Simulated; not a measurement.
# I2Zn2O8H2, PBE: a self-consistent calculation at fixed positions

Program: an electronic-structure code (development build), plane waves with its own PAW datasets. The cell is a slab in vacuum. It was generated, and needn't be a real material.

## Input

Lengths are in Å, energies in eV and positions fractional. Keys for the starting density, mixing and convergence are left out.

```yaml
crystal:
  lattice:
    - [6.046872, 0.0, 0.0]
    - [1.809981, -7.597171, 0.0]
    - [0.0, 0.0, 18.91662243]
  atoms:
    - { symbol: I, position: [0.555488, 0.578885, 0.55079103] }
    - { symbol: I, position: [0.74434, 0.071304, 0.52201141] }
    - { symbol: Zn, position: [0.149467, 0.352558, 0.53687717] }
    - { symbol: Zn, position: [0.038366, 0.661252, 0.43931935] }
    - { symbol: O, position: [0.25194, 0.587868, 0.52380575] }
    - { symbol: O, position: [0.949594, 0.953107, 0.46178595] }
    - { symbol: O, position: [0.483261, 0.834599, 0.56068065] }
    - { symbol: O, position: [0.821315, 0.283387, 0.52377857] }
    - { symbol: O, position: [0.388474, 0.678393, 0.46812388] }
    - { symbol: O, position: [0.733023, 0.109604, 0.44110991] }
    - { symbol: O, position: [0.301047, 0.067023, 0.53374368] }
    - { symbol: O, position: [0.897155, 0.467084, 0.4752567] }
    - { symbol: H, position: [0.442135, 0.032586, 0.50120931] }
    - { symbol: H, position: [0.756803, 0.481499, 0.47501816] }
kpoints:
  mp_grid: { grid: [3, 3, 1], shift: [0.0, 0.5, 0.0] }
magnetization:
  spin_polarized: false
scf:
  occupations: { method: fermi_dirac }
hamiltonian:
  pseudopotentials: { kind: paw }
  xc: pbe
basis:
  ecutwfc: 420
efield:
  axis: 3
  dipole_correction: true
```

## Result

- Free energy: -26203.4766 eV per cell, -1871.6769 eV per atom (its zero depends on the PAW datasets)
- Energy extrapolated to zero smearing: -26203.3979 eV per cell
- Valence electrons: 108
- k-points at the start of the run: 5
- Spin: not polarised

Electrons near each atom are the smooth valence density's integral over a sphere (radii in Å: I 1.40, Zn 1.40, O 0.95, H 0.66). The spheres may overlap, only waves up to 11 Å⁻¹ are summed, and the values aren't ionic charges.

| Atom | Electrons |
|---|---|
| I 1 | 15.71 |
| I 2 | 17.21 |
| Zn 3 | 11.25 |
| Zn 4 | 11.15 |
| O 5 | 5.76 |
| O 6 | 5.74 |
| O 7 | 5.54 |
| O 8 | 5.79 |
| O 9 | 5.65 |
| O 10 | 6.08 |
| O 11 | 5.63 |
| O 12 | 6.01 |
| H 13 | 0.96 |
| H 14 | 1.55 |

Long-wave Fourier components of the smooth valence density, as its integral over the cell times exp(-iG·r), in electrons:

| h k l | d, Å | Re | Im |
|---|---|---|---|
| 0 0 1 | 18.917 | -103 | 5.27 |
| 0 0 2 | 9.458 | 89.3 | -9.90 |
| 0 1 0 | 7.597 | -8.17 | 2.90 |
| 0 1 1 | 7.050 | 10.5 | -3.73 |
| 0 1 -1 | 7.050 | 4.62 | -0.23 |
| 0 0 3 | 6.306 | -69.4 | 13.5 |
| 0 1 2 | 5.923 | -11.7 | 2.57 |
| 0 1 -2 | 5.923 | -0.14 | -3.65 |
| 1 0 0 | 5.882 | 1.64 | 9.06 |
| 1 0 1 | 5.617 | -0.48 | -18.3 |
| 1 0 -1 | 5.617 | -3.27 | 0.92 |
| 1 1 0 | 5.281 | 10.5 | 4.52 |
| 1 1 1 | 5.087 | -1.38 | -5.11 |
| 1 1 -1 | 5.087 | -18.9 | -3.57 |

This state isn't known to be the ground state.
